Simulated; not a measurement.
# F6KRb2Bi, PBE: a self-consistent calculation at fixed positions

Program: an electronic-structure code (development build), plane waves with its own PAW datasets. The cell is strained, with displaced atoms. It was generated, and needn't be a real material.

## Input

Lengths are in Å, energies in eV and positions fractional. Keys for the starting density, mixing and convergence are left out.

```yaml
crystal:
  lattice:
    - [-0.027967, 4.741943, 4.644973]
    - [4.851374, -0.038759, 4.655766]
    - [4.818444, 4.719806, -0.00583]
  atoms:
    - { symbol: F, position: [0.769911, 0.235552, 0.228998] }
    - { symbol: F, position: [0.230738, 0.760582, 0.245194] }
    - { symbol: F, position: [0.246446, 0.774922, 0.762154] }
    - { symbol: F, position: [0.758675, 0.238683, 0.758532] }
    - { symbol: F, position: [0.22884, 0.219742, 0.774977] }
    - { symbol: F, position: [0.767668, 0.749286, 0.245689] }
    - { symbol: K, position: [0.510835, 0.500407, 0.501601] }
    - { symbol: Rb, position: [0.24898, 0.245951, 0.256536] }
    - { symbol: Rb, position: [0.73613, 0.749642, 0.749465] }
    - { symbol: Bi, position: [0.005958, 0.991307, 0.00633] }
kpoints:
  mp_grid: { grid: [4, 3, 4], shift: [0.5, 0.0, 0.5] }
magnetization:
  spin_polarized: false
scf:
  occupations: { method: fermi_dirac }
  lower_state_search: "off"
hamiltonian:
  pseudopotentials: { kind: paw }
  xc: pbe
basis:
  ecutwfc: 420
```

## Result

- Free energy: -25328.5588 eV per cell, -2532.8559 eV per atom (its zero depends on the PAW datasets)
- Energy extrapolated to zero smearing: -25328.5588 eV per cell
- Valence electrons: 84
- k-points at the start of the run: 24
- Spin: not polarised

Electrons near each atom are the smooth valence density's integral over a sphere (radii in Å: F 0.96, K 1.40, Rb 1.40, Bi 1.40). The spheres may overlap, only waves up to 11 Å⁻¹ are summed, and the values aren't ionic charges.

| Atom | Electrons |
|---|---|
| F 1 | 6.68 |
| F 2 | 6.69 |
| F 3 | 6.69 |
| F 4 | 6.68 |
| F 5 | 6.72 |
| F 6 | 6.70 |
| K 7 | 7.95 |
| Rb 8 | 7.42 |
| Rb 9 | 7.42 |
| Bi 10 | 12.74 |

Long-wave Fourier components of the smooth valence density, as its integral over the cell times exp(-iG·r), in electrons:

| h k l | d, Å | Re | Im |
|---|---|---|---|
| 0 1 0 | 5.515 | 8.39 | 0.72 |
| 1 0 0 | 5.497 | 7.68 | 0.12 |
| 0 0 1 | 5.465 | 7.28 | -0.44 |
| 1 1 1 | 5.456 | 9.63 | 0.38 |
| 0 1 1 | 4.849 | 18.8 | 0.51 |
| 1 0 1 | 4.750 | 18.4 | -3.00 |
| 1 1 0 | 4.653 | 18.6 | -3.02 |
| 1 -1 0 | 3.415 | 12.6 | -2.01 |
| 1 1 2 | 3.372 | 12.5 | -0.89 |
| 1 2 1 | 3.359 | 12.9 | 0.08 |
| 1 0 -1 | 3.356 | 12.5 | 0.93 |
| 0 1 -1 | 3.330 | 12.3 | -1.56 |
| 2 1 1 | 3.318 | 12.1 | -2.99 |
| 0 2 1 | 2.919 | 0.94 | 0.88 |

This state isn't known to be the ground state.
